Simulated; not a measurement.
# Mo2Te2Co2, PBE: a self-consistent calculation at fixed positions

Program: an electronic-structure code (development build), plane waves with its own PAW datasets. The cell is strained, with displaced atoms. It was generated, and needn't be a real material.

## Input

Lengths are in Å, energies in eV and positions fractional. Keys for the starting density, mixing and convergence are left out.

```yaml
crystal:
  lattice:
    - [5.024548, -0.099654, -0.04167]
    - [-0.09602, 5.00038, -0.037216]
    - [-0.07028, -0.065144, 8.493914]
  atoms:
    - { symbol: Mo, position: [0.95004, 0.971944, 0.546933] }
    - { symbol: Mo, position: [0.502328, 0.503712, 0.466249] }
    - { symbol: Te, position: [0.012579, 0.996842, 0.993431] }
    - { symbol: Te, position: [0.498205, 0.507394, 0.957082] }
    - { symbol: Co, position: [0.99856, 0.518085, 0.257931] }
    - { symbol: Co, position: [0.491772, 0.985742, 0.727481] }
kpoints:
  mp_grid: { grid: [4, 4, 2], shift: [0.5, 0.0, 0.0] }
magnetization:
  spin_polarized: false
scf:
  occupations: { method: fermi_dirac }
  lower_state_search: "off"
hamiltonian:
  pseudopotentials: { kind: paw }
  xc: pbe
basis:
  ecutwfc: 420
```

## Result

- Free energy: -34109.8640 eV per cell, -5684.9773 eV per atom (its zero depends on the PAW datasets)
- Energy extrapolated to zero smearing: -34109.6092 eV per cell
- Valence electrons: 94
- k-points at the start of the run: 16
- Spin: not polarised

Electrons near each atom are the smooth valence density's integral over a sphere (radii in Å: Mo 1.40, Te 1.40, Co 1.39). The spheres may overlap, only waves up to 11 Å⁻¹ are summed, and the values aren't ionic charges.

| Atom | Electrons |
|---|---|
| Mo 1 | 11.95 |
| Mo 2 | 11.94 |
| Te 3 | 13.80 |
| Te 4 | 13.81 |
| Co 5 | 15.82 |
| Co 6 | 15.94 |

Long-wave Fourier components of the smooth valence density, as its integral over the cell times exp(-iG·r), in electrons:

| h k l | d, Å | Re | Im |
|---|---|---|---|
| 0 0 1 | 8.492 | 1.05 | 5.43 |
| 1 0 0 | 5.021 | -0.58 | 1.82 |
| 0 1 0 | 4.997 | -0.11 | 6.14 |
| 1 0 -1 | 4.355 | 2.34 | 22.4 |
| 0 1 -1 | 4.336 | -0.25 | -32.4 |
| 1 0 1 | 4.290 | 2.45 | -30.6 |
| 0 1 1 | 4.278 | -0.78 | 29.3 |
| 0 0 2 | 4.246 | 11.3 | 3.02 |
| 1 -1 0 | 3.614 | 12.1 | -0.26 |
| 1 1 0 | 3.474 | 10.5 | 2.28 |
| 1 -1 -1 | 3.326 | 8.91 | -5.38 |
| 1 -1 1 | 3.324 | 3.78 | 2.19 |
| 1 0 -2 | 3.270 | -1.42 | 8.81 |
| 0 1 -2 | 3.261 | 0.37 | 16.7 |

This state isn't known to be the ground state.
